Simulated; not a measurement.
# Co2Si2Ho, PBE: a self-consistent calculation at fixed positions

Program: an electronic-structure code (development build), plane waves with its own PAW datasets. The cell is a known structure type with other elements put in, then strained and with its atoms displaced. It was generated, and needn't be a real material.

## Input

Lengths are in Å, energies in eV and positions fractional. Keys for the starting density, mixing and convergence are left out.

```yaml
crystal:
  lattice:
    - [-0.008473, 3.892617, -0.007343]
    - [3.862616, -0.008473, -0.000855]
    - [1.928185, 1.951635, -5.046721]
  atoms:
    - { symbol: Co, position: [0.809549, 0.213558, 0.507826], spin: 3.0 }
    - { symbol: Co, position: [0.254134, 0.738528, 0.482625], spin: 3.0 }
    - { symbol: Si, position: [0.363865, 0.36457, 0.200183] }
    - { symbol: Si, position: [0.594157, 0.606636, 0.753741] }
    - { symbol: Ho, position: [0.033133, 0.984745, 0.98999], spin: 4.0 }
kpoints:
  mp_grid: { grid: [5, 5, 4], shift: [0.5, 0.0, 0.5] }
magnetization:
  spin_polarized: true
scf:
  occupations: { method: fermi_dirac }
hamiltonian:
  pseudopotentials: { kind: paw }
  xc: pbe
basis:
  ecutwfc: 420
```

## Result

- Free energy: -22845.9024 eV per cell, -4569.1805 eV per atom (its zero depends on the PAW datasets)
- Energy extrapolated to zero smearing: -22845.8134 eV per cell
- Valence electrons: 63
- k-points at the start of the run: 50
- Spin: collinear
- Total spin moment of the cell: about 3.7 μB

Electrons near each atom are the smooth valence density's integral over a sphere (radii in Å: Co 1.39, Si 1.40, Ho 1.40). The spheres may overlap, only waves up to 11 Å⁻¹ are summed, and the values aren't ionic charges. The spin moments are the program's own, from other spheres that don't overlap.

| Atom | Electrons | Spin moment, μB |
|---|---|---|
| Co 1 | 16.95 | 0.03 |
| Co 2 | 16.88 | 0.02 |
| Si 3 | 3.85 | 0.00 |
| Si 4 | 3.89 | 0.00 |
| Ho 5 | 18.99 | 3.68 |

Long-wave Fourier components of the smooth valence density, as its integral over the cell times exp(-iG·r), in electrons:

| h k l | d, Å | Re | Im |
|---|---|---|---|
| 0 0 1 | 5.043 | -11.9 | 0.33 |
| 1 0 1 | 3.636 | 5.64 | -1.80 |
| 1 0 0 | 3.627 | 17.0 | -4.46 |
| 0 1 1 | 3.608 | 12.3 | 1.77 |
| 0 1 0 | 3.607 | 14.8 | 1.54 |
| 1 -1 0 | 2.748 | -8.16 | 4.34 |
| 1 1 1 | 2.736 | -9.56 | 0.47 |
| 1 0 2 | 2.549 | 19.8 | -1.79 |
| 1 0 -1 | 2.539 | 9.91 | -2.67 |
| 0 1 2 | 2.536 | 10.2 | 2.40 |
| 0 1 -1 | 2.535 | 8.89 | -0.08 |
| 0 0 2 | 2.521 | 33.0 | 2.49 |
| 1 -1 1 | 2.415 | 30.9 | -9.27 |
| 1 -1 -1 | 2.410 | 30.9 | -12.2 |

This state isn't known to be the ground state. An open f shell has many self-consistent states, and a run often ends in a higher one.
